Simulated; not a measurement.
# SiH3, a composed functional: a self-consistent calculation at fixed positions

Program: an electronic-structure code (development build), plane waves with its own PAW datasets. The system is an isolated atom, molecule or cluster in a periodic box.

## Input

Lengths are in Å, energies in eV and positions fractional. Keys for the starting density, mixing and convergence are left out.

```yaml
crystal:
  lattice:
    - [14.159053, 0.0, 0.0]
    - [0.0, 14.01552, 0.0]
    - [0.0, 0.0, 12.880992]
  atoms:
    - { symbol: Si, position: [0.494055714, 0.499046875, 0.461712003] }
    - { symbol: H, position: [0.465117927, 0.575662652, 0.538287997] }
    - { symbol: H, position: [0.420035754, 0.424337348, 0.465716258] }
    - { symbol: H, position: [0.579964246, 0.455814891, 0.512960744] }
kpoints:
  mp_grid: { grid: [1, 1, 1], shift: [0.0, 0.0, 0.0] }
magnetization:
  spin_polarized: true
scf:
  occupations: { method: fermi_dirac, width: 0.0507 }
hamiltonian:
  pseudopotentials: { kind: paw }
  xc: { exchange: r2scan, correlation: pbesol }
basis:
  ecutwfc: 500
```

## Result

- Free energy: -688.1417 eV per cell, -172.0354 eV per atom (its zero depends on the PAW datasets)
- Energy extrapolated to zero smearing: -688.1417 eV per cell
- Valence electrons: 7
- k-points at the start of the run: 1
- Spin: collinear
- Total spin moment of the cell: about -1.0 μB

Electrons near each atom are the smooth valence density's integral over a sphere (radii in Å: Si 1.40, H 0.66). The spheres may overlap, only waves up to 11 Å⁻¹ are summed, and the values aren't ionic charges. The spin moments are the program's own, from other spheres that don't overlap.

| Atom | Electrons | Spin moment, μB |
|---|---|---|
| Si 1 | 3.59 | -0.07 |
| H 2 | 0.71 | -0.01 |
| H 3 | 0.73 | -0.01 |
| H 4 | 0.71 | -0.01 |

Long-wave Fourier components of the smooth valence density, as its integral over the cell times exp(-iG·r), in electrons:

| h k l | d, Å | Re | Im |
|---|---|---|---|
| 1 0 0 | 14.159 | -6.44 | -0.35 |
| 0 1 0 | 14.015 | -6.45 | -0.30 |
| 0 0 1 | 12.881 | -6.50 | -0.75 |
| 1 1 0 | 9.961 | 5.95 | 0.49 |
| 1 -1 0 | 9.961 | 5.93 | 0.07 |
| 1 0 1 | 9.528 | 5.86 | 1.01 |
| 1 0 -1 | 9.528 | 6.10 | -0.37 |
| 0 1 1 | 9.484 | 5.80 | 1.00 |
| 0 1 -1 | 9.484 | 6.17 | -0.41 |
| 1 1 1 | 7.880 | -5.25 | -1.04 |
| 1 1 -1 | 7.880 | -5.80 | 0.10 |
| 1 -1 1 | 7.880 | -5.56 | -0.78 |
| 1 -1 -1 | 7.880 | -5.43 | 0.69 |
| 2 0 0 | 7.080 | 4.98 | 0.64 |

This state isn't known to be the ground state.
